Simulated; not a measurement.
# CuSi, ωPBEh: a self-consistent calculation at fixed positions

Program: an electronic-structure code (development build), plane waves with its own PAW datasets. The cell is a known structure type with other elements put in, then strained and with its atoms displaced. It was generated, and needn't be a real material.

## Input

Lengths are in Å, energies in eV and positions fractional. Keys for the starting density, mixing and convergence are left out.

```yaml
crystal:
  lattice:
    - [0.039343, 3.409622, 0.00114]
    - [3.475581, 0.039343, 0.037698]
    - [1.727872, 1.723587, -2.646408]
  atoms:
    - { symbol: Cu, position: [0.403979, 0.430938, 0.138001] }
    - { symbol: Si, position: [0.972039, 0.019089, 0.004401] }
kpoints:
  mp_grid: { grid: [4, 4, 4], shift: [0, 0, 0] }
magnetization:
  spin_polarized: false
scf:
  occupations: { method: fermi_dirac }
hamiltonian:
  pseudopotentials: { kind: paw }
  xc: wpbeh
basis:
  ecutwfc: 420
```

## Result

The hybrid ran on the mesh above. Its free energy and density were then corrected to a 6×6×7 mesh, by adding the change that a PBE run showed between the two meshes.

- Free energy: -7260.2355 eV per cell, -3630.1177 eV per atom (its zero depends on the PAW datasets)
- Valence electrons: 23
- k-points at the start of the run: 36
- Spin: not polarised

Electrons near each atom are the smooth valence density's integral over a sphere (radii in Å: Cu 1.40, Si 1.40). The spheres may overlap, only waves up to 11 Å⁻¹ are summed, and the values aren't ionic charges.

| Atom | Electrons |
|---|---|
| Cu 1 | 18.77 |
| Si 2 | 3.22 |

Long-wave Fourier components of the smooth valence density, as its integral over the cell times exp(-iG·r), in electrons:

| h k l | d, Å | Re | Im |
|---|---|---|---|
| 0 1 0 | 2.940 | -12.1 | -6.25 |
| 0 1 1 | 2.882 | -12.1 | 5.90 |
| 1 0 0 | 2.872 | -10.9 | -7.99 |
| 1 0 1 | 2.872 | -12.9 | 3.89 |
| 0 0 1 | 2.665 | 9.53 | -10.5 |
| 1 1 1 | 2.462 | 13.3 | 2.24 |
| 1 -1 0 | 2.406 | 13.1 | 2.27 |
| 1 1 0 | 1.823 | 5.27 | 9.05 |
| 1 -1 1 | 1.799 | 7.86 | -6.70 |
| 1 1 2 | 1.794 | 7.87 | -6.65 |
| 1 -1 -1 | 1.773 | 5.12 | 8.79 |
| 0 2 1 | 1.737 | 9.95 | 0.04 |
| 2 0 1 | 1.704 | 9.20 | 3.25 |
| 0 1 -1 | 1.596 | -2.60 | -8.90 |

This state isn't known to be the ground state.
